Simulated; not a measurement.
# CH4, B3LYP: a self-consistent calculation at fixed positions

Program: an electronic-structure code (development build), plane waves with its own PAW datasets. The system is an isolated atom, molecule or cluster in a periodic box.

## Input

Lengths are in Å, energies in eV and positions fractional. Keys for the starting density, mixing and convergence are left out.

```yaml
crystal:
  lattice:
    - [9.235313, 0.0, 0.0]
    - [0.0, 9.153161, 0.0]
    - [0.0, 0.0, 9.269238]
  atoms:
    - { symbol: C, position: [0.513941711, 0.493387301, 0.487021028] }
    - { symbol: H, position: [0.458640698, 0.436873879, 0.581031675] }
    - { symbol: H, position: [0.420507351, 0.542155145, 0.435763631] }
    - { symbol: H, position: [0.579492649, 0.57571847, 0.51254504] }
    - { symbol: H, position: [0.557863246, 0.42428153, 0.418968325] }
kpoints:
  mp_grid: { grid: [1, 1, 1], shift: [0, 0, 0] }
magnetization:
  spin_polarized: false
scf:
  occupations: { method: gaussian, width: 0.015 }
hamiltonian:
  pseudopotentials: { kind: paw }
  xc: b3lyp
basis:
  ecutwfc: 420
```

## Result

- Free energy: -317.2369 eV per cell, -63.4474 eV per atom (its zero depends on the PAW datasets)
- Valence electrons: 8
- k-points at the start of the run: 1
- Spin: not polarised

Electrons near each atom are the smooth valence density's integral over a sphere (radii in Å: C 1.06, H 0.66). The spheres may overlap, only waves up to 11 Å⁻¹ are summed, and the values aren't ionic charges.

| Atom | Electrons |
|---|---|
| C 1 | 4.79 |
| H 2 | 0.82 |
| H 3 | 0.89 |
| H 4 | 1.00 |
| H 5 | 1.03 |

Long-wave Fourier components of the smooth valence density, as its integral over the cell times exp(-iG·r), in electrons:

| h k l | d, Å | Re | Im |
|---|---|---|---|
| 0 0 1 | 9.269 | -7.28 | -0.60 |
| 1 0 0 | 9.235 | -7.28 | 0.43 |
| 0 1 0 | 9.153 | -7.29 | -0.28 |
| 1 0 1 | 6.542 | 6.70 | 0.10 |
| 1 0 -1 | 6.542 | 6.55 | -0.95 |
| 0 1 1 | 6.513 | 6.66 | 0.75 |
| 0 1 -1 | 6.513 | 6.62 | -0.36 |
| 1 1 0 | 6.501 | 6.63 | -0.06 |
| 1 -1 0 | 6.501 | 6.65 | -0.66 |
| 1 1 1 | 5.322 | -6.12 | -0.49 |
| 1 1 -1 | 5.322 | -5.96 | 0.78 |
| 1 -1 1 | 5.322 | -6.12 | 0.25 |
| 1 -1 -1 | 5.322 | -6.04 | 0.92 |
| 0 0 2 | 4.635 | 5.49 | 0.99 |

This state isn't known to be the ground state.
